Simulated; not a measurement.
# Ba2S6Ta2, PBE: a self-consistent calculation at fixed positions

Program: an electronic-structure code (development build), plane waves with its own PAW datasets. The cell is strained, with displaced atoms. It was generated, and needn't be a real material.

## Input

Lengths are in Å, energies in eV and positions fractional. Keys for the starting density, mixing and convergence are left out.

```yaml
crystal:
  lattice:
    - [7.330654, -0.090462, -0.297187]
    - [-3.743669, 5.648797, -0.027028]
    - [-0.249349, -0.170147, 5.766463]
  atoms:
    - { symbol: Ba, position: [0.269349, 0.661666, 0.734239] }
    - { symbol: Ba, position: [0.66185, 0.295377, 0.251127] }
    - { symbol: S, position: [0.169811, 0.338222, 0.29038] }
    - { symbol: S, position: [0.808579, 0.159143, 0.714378] }
    - { symbol: S, position: [0.690857, 0.846865, 0.302041] }
    - { symbol: S, position: [0.803591, 0.672391, 0.742269] }
    - { symbol: S, position: [0.173446, 0.825726, 0.230724] }
    - { symbol: S, position: [0.344593, 0.192403, 0.794279] }
    - { symbol: Ta, position: [0.018684, 0.975649, 0.983357] }
    - { symbol: Ta, position: [0.008185, 0.011735, 0.501132] }
kpoints:
  mp_grid: { grid: [3, 3, 3], shift: [0.0, 0.0, 0.0] }
magnetization:
  spin_polarized: false
scf:
  occupations: { method: fermi_dirac }
  lower_state_search: "off"
hamiltonian:
  pseudopotentials: { kind: paw }
  xc: pbe
basis:
  ecutwfc: 420
```

## Result

- Free energy: -37188.2431 eV per cell, -3718.8243 eV per atom (its zero depends on the PAW datasets)
- Energy extrapolated to zero smearing: -37188.2066 eV per cell
- Valence electrons: 82
- k-points at the start of the run: 14
- Spin: not polarised

Electrons near each atom are the smooth valence density's integral over a sphere (radii in Å: Ba 1.40, S 1.32, Ta 1.40). The spheres may overlap, only waves up to 11 Å⁻¹ are summed, and the values aren't ionic charges.

| Atom | Electrons |
|---|---|
| Ba 1 | 7.33 |
| Ba 2 | 7.33 |
| S 3 | 5.53 |
| S 4 | 5.35 |
| S 5 | 5.59 |
| S 6 | 5.68 |
| S 7 | 5.48 |
| S 8 | 5.49 |
| Ta 9 | 11.57 |
| Ta 10 | 11.69 |

Long-wave Fourier components of the smooth valence density, as its integral over the cell times exp(-iG·r), in electrons:

| h k l | d, Å | Re | Im |
|---|---|---|---|
| 1 -1 0 | 6.205 | 16.2 | -2.72 |
| 1 0 0 | 6.036 | 20.2 | -1.73 |
| 0 0 1 | 5.743 | -3.00 | 1.27 |
| 0 1 0 | 5.594 | 19.5 | -0.19 |
| 1 0 -1 | 4.395 | -3.47 | -4.42 |
| 1 -1 -1 | 4.296 | 0.58 | -8.13 |
| 0 1 -1 | 4.138 | 3.31 | 2.01 |
| 1 -1 1 | 4.138 | -1.28 | -5.53 |
| 1 0 1 | 3.960 | 1.44 | -1.22 |
| 0 1 1 | 3.888 | -2.67 | 0.75 |
| 2 -1 0 | 3.654 | 16.0 | 0.74 |
| 1 -2 0 | 3.363 | 15.4 | -2.71 |
| 1 1 0 | 3.282 | 15.8 | 3.86 |
| 2 -1 -1 | 3.209 | 0.94 | -2.38 |

This state isn't known to be the ground state.
